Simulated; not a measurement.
# As9Tb6, PBE: a self-consistent calculation at fixed positions

Program: an electronic-structure code (development build), plane waves with its own PAW datasets. The system is an isolated atom, molecule or cluster in a periodic box.

## Input

Lengths are in Å, energies in eV and positions fractional. Keys for the starting density, mixing and convergence are left out.

```yaml
crystal:
  lattice:
    - [15.883015, 0.0, 0.0]
    - [0.0, 15.883015, 0.0]
    - [0.0, 0.0, 15.883015]
  atoms:
    - { symbol: As, position: [0.5, 0.5, 0.5] }
    - { symbol: Tb, position: [0.316709482, 0.5, 0.5] }
    - { symbol: Tb, position: [0.5, 0.683290518, 0.5] }
    - { symbol: As, position: [0.316709482, 0.5, 0.683290518] }
    - { symbol: Tb, position: [0.683290518, 0.5, 0.5] }
    - { symbol: Tb, position: [0.5, 0.5, 0.683290518] }
    - { symbol: Tb, position: [0.5, 0.316709482, 0.5] }
    - { symbol: As, position: [0.316709482, 0.316709482, 0.5] }
    - { symbol: Tb, position: [0.5, 0.5, 0.316709482] }
    - { symbol: As, position: [0.683290518, 0.316709482, 0.5] }
    - { symbol: As, position: [0.683290518, 0.683290518, 0.5] }
    - { symbol: As, position: [0.5, 0.683290518, 0.683290518] }
    - { symbol: As, position: [0.316709482, 0.5, 0.316709482] }
    - { symbol: As, position: [0.5, 0.683290518, 0.316709482] }
    - { symbol: As, position: [0.316709482, 0.683290518, 0.5] }
kpoints:
  mp_grid: { grid: [1, 1, 1], shift: [0.0, 0.0, 0.0] }
magnetization:
  spin_polarized: false
scf:
  occupations: { method: fermi_dirac }
  lower_state_search: "off"
hamiltonian:
  pseudopotentials: { kind: paw }
  xc: pbe
basis:
  ecutwfc: 420
```

## Result

- Free energy: -103332.7370 eV per cell, -6888.8491 eV per atom (its zero depends on the PAW datasets)
- Energy extrapolated to zero smearing: -103330.2646 eV per cell
- Valence electrons: 249
- k-points at the start of the run: 1
- Spin: not polarised

Electrons near each atom are the smooth valence density's integral over a sphere (radii in Å: As 1.40, Tb 1.40). The spheres may overlap, only waves up to 11 Å⁻¹ are summed, and the values aren't ionic charges.

| Atom | Electrons |
|---|---|
| As 1 | 14.20 |
| Tb 2 | 16.83 |
| Tb 3 | 16.83 |
| As 4 | 13.73 |
| Tb 5 | 16.81 |
| Tb 6 | 16.83 |
| Tb 7 | 16.81 |
| As 8 | 13.75 |
| Tb 9 | 16.83 |
| As 10 | 13.80 |
| As 11 | 13.75 |
| As 12 | 13.73 |
| As 13 | 13.73 |
| As 14 | 13.73 |
| As 15 | 13.70 |

Long-wave Fourier components of the smooth valence density, as its integral over the cell times exp(-iG·r), in electrons:

| h k l | d, Å | Re | Im |
|---|---|---|---|
| 0 0 1 | 15.883 | -187 | 0.00 |
| 0 1 0 | 15.883 | -169 | 27.3 |
| 1 0 0 | 15.883 | -169 | -27.3 |
| 0 1 1 | 11.231 | 121 | -10.8 |
| 0 1 -1 | 11.231 | 121 | -10.8 |
| 1 0 1 | 11.231 | 121 | 10.8 |
| 1 0 -1 | 11.231 | 121 | 10.8 |
| 1 1 0 | 11.231 | 113 | 0.00 |
| 1 -1 0 | 11.231 | 113 | 54.0 |
| 1 1 1 | 9.170 | -76.8 | 0.00 |
| 1 1 -1 | 9.170 | -76.8 | 0.00 |
| 1 -1 1 | 9.170 | -76.8 | -21.4 |
| 1 -1 -1 | 9.170 | -76.8 | -21.4 |
| 0 0 2 | 7.941 | 79.0 | 0.00 |

This state isn't known to be the ground state.
